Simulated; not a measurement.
# B4Ir4Er4, PBEsol: a self-consistent calculation at fixed positions

Program: an electronic-structure code (development build), plane waves with its own PAW datasets. The cell is a known structure type with other elements put in, at an estimated volume. It was generated, and needn't be a real material.

## Input

Lengths are in Å, energies in eV and positions fractional. Keys for the starting density, mixing and convergence are left out.

```yaml
crystal:
  lattice:
    - [6.423766, 0.0, 0.0]
    - [0.0, 3.967306, 0.0]
    - [0.0, 0.0, 7.100594]
  atoms:
    - { symbol: B, position: [0.255, 0.25, 0.3733] }
    - { symbol: B, position: [0.245, 0.75, 0.8733] }
    - { symbol: B, position: [0.755, 0.25, 0.1267] }
    - { symbol: B, position: [0.745, 0.75, 0.6267] }
    - { symbol: Ir, position: [0.155, 0.25, 0.0709] }
    - { symbol: Ir, position: [0.345, 0.75, 0.5709] }
    - { symbol: Ir, position: [0.655, 0.25, 0.4291] }
    - { symbol: Ir, position: [0.845, 0.75, 0.9291] }
    - { symbol: Er, position: [0.0099, 0.25, 0.6884] }
    - { symbol: Er, position: [0.4901, 0.75, 0.1884] }
    - { symbol: Er, position: [0.5099, 0.25, 0.8116] }
    - { symbol: Er, position: [0.9901, 0.75, 0.3116] }
kpoints:
  mp_grid: { grid: [3, 5, 3], shift: [0.0, 0.0, 0.0] }
magnetization:
  spin_polarized: false
scf:
  occupations: { method: gaussian, width: 0.2599 }
  lower_state_search: "off"
hamiltonian:
  pseudopotentials: { kind: paw }
  xc: pbesol
basis:
  ecutwfc: 420
```

## Result

- Free energy: -95700.2401 eV per cell, -7975.0200 eV per atom (its zero depends on the PAW datasets)
- Energy extrapolated to zero smearing: -95699.2010 eV per cell
- Valence electrons: 168
- k-points at the start of the run: 12
- Spin: not polarised

Electrons near each atom are the smooth valence density's integral over a sphere (radii in Å: B 1.15, Ir 1.40, Er 1.40). The spheres may overlap, only waves up to 11 Å⁻¹ are summed, and the values aren't ionic charges.

| Atom | Electrons |
|---|---|
| B 1 | 2.60 |
| B 2 | 2.60 |
| B 3 | 2.60 |
| B 4 | 2.60 |
| Ir 5 | 16.04 |
| Ir 6 | 16.04 |
| Ir 7 | 16.04 |
| Ir 8 | 16.04 |
| Er 9 | 20.26 |
| Er 10 | 20.26 |
| Er 11 | 20.26 |
| Er 12 | 20.26 |

Long-wave Fourier components of the smooth valence density, as its integral over the cell times exp(-iG·r), in electrons:

| h k l | d, Å | Re | Im |
|---|---|---|---|
| 1 0 1 | 4.764 | 0.27 | 0.00 |
| 1 0 -1 | 4.764 | 0.27 | 0.00 |
| 0 0 2 | 3.550 | -17.3 | 0.00 |
| 0 1 1 | 3.463 | 34.5 | 0.00 |
| 0 1 -1 | 3.463 | -34.5 | 0.00 |
| 2 0 0 | 3.212 | 38.6 | 0.00 |
| 1 0 2 | 3.107 | -23.6 | 0.00 |
| 1 0 -2 | 3.107 | 23.6 | 0.00 |
| 1 1 1 | 3.049 | -25.0 | 0.00 |
| 1 1 -1 | 3.049 | -25.0 | 0.00 |
| 1 -1 1 | 3.049 | 25.0 | 0.00 |
| 1 -1 -1 | 3.049 | 25.0 | 0.00 |
| 2 0 1 | 2.926 | -8.84 | 0.00 |
| 2 0 -1 | 2.926 | 8.84 | 0.00 |

This state isn't known to be the ground state.
